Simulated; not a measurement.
# CoF3Y2, PBE +U: a self-consistent calculation at fixed positions

Program: an electronic-structure code (development build), plane waves with its own PAW datasets. The cell is a known structure type with other elements put in, at an estimated volume. It was generated, and needn't be a real material.

## Input

Lengths are in Å, energies in eV and positions fractional. Keys for the starting density, mixing and convergence are left out.

```yaml
crystal:
  lattice:
    - [2.523564, 2.379633, 0.0]
    - [2.523564, -2.379633, 0.0]
    - [1.603097, 0.0, -11.207853]
  atoms:
    - { symbol: Co, position: [0.702, 0.702, 0.495], spin: 3.0 }
    - { symbol: F, position: [0.183, 0.183, 0.503], spin: 0.0 }
    - { symbol: F, position: [0.837, 0.837, 0.323], spin: 0.0 }
    - { symbol: "Y", position: [0.312, 0.312, 0.273], spin: 0.0 }
    - { symbol: "Y", position: [0.182, 0.182, 0.719], spin: 0.0 }
    - { symbol: F, position: [0.718, 0.718, 0.662], spin: 0.0 }
kpoints:
  mp_grid: { grid: [5, 5, 2], shift: [0.5, 0.5, 0.5] }
magnetization:
  spin_polarized: true
scf:
  occupations: { method: gaussian, width: 0.1206 }
hamiltonian:
  pseudopotentials: { kind: paw }
  xc: pbe
  hubbard:
    projectors: all-electron-ortho-atomic
    sites: [{ species: Co, l: d, u_eff: 4.29 }]
    double_counting: amf
basis:
  ecutwfc: 420
```

## Result

- Free energy: -15250.0358 eV per cell, -2541.6726 eV per atom (its zero depends on the PAW datasets)
- Energy extrapolated to zero smearing: -15250.0204 eV per cell
- Valence electrons: 60
- k-points at the start of the run: 15
- Spin: collinear
- Total spin moment of the cell: about 0.3 μB

Electrons near each atom are the smooth valence density's integral over a sphere (radii in Å: Co 1.39, F 0.96, Y 1.40). The spheres may overlap, only waves up to 11 Å⁻¹ are summed, and the values aren't ionic charges. The spin moments are the program's own, from other spheres that don't overlap.

| Atom | Electrons | Spin moment, μB |
|---|---|---|
| Co 1 | 16.50 | 0.04 |
| F 2 | 6.67 | 0.02 |
| F 3 | 6.74 | -0.04 |
| Y 4 | 8.84 | -0.25 |
| Y 5 | 8.85 | 0.29 |
| F 6 | 6.74 | 0.06 |

Eigenvalues of the Hubbard occupation matrices (spin up; spin down):

- Co 1 3d: 0.05 0.95 0.97 0.98 0.99; 0.03 0.95 0.95 0.97 0.98

Long-wave Fourier components of the smooth valence density, as its integral over the cell times exp(-iG·r), in electrons:

| h k l | d, Å | Re | Im |
|---|---|---|---|
| 0 0 1 | 11.208 | -33.5 | -0.79 |
| 0 0 2 | 5.604 | -0.83 | -0.72 |
| 0 0 3 | 3.736 | -1.62 | 1.16 |
| 0 1 0 | 3.446 | 0.42 | 7.11 |
| 1 0 0 | 3.446 | 0.42 | 7.11 |
| 0 1 1 | 3.388 | 0.72 | -9.53 |
| 1 0 1 | 3.388 | 0.72 | -9.53 |
| 0 1 -1 | 3.207 | 0.77 | -11.4 |
| 1 0 -1 | 3.207 | 0.77 | -11.4 |
| 0 1 2 | 3.072 | -3.22 | 12.5 |
| 1 0 2 | 3.072 | -3.22 | 12.5 |
| 0 1 -2 | 2.815 | -2.49 | 8.84 |
| 1 0 -2 | 2.815 | -2.49 | 8.84 |
| 0 0 4 | 2.802 | 20.6 | 1.07 |

This state isn't known to be the ground state.
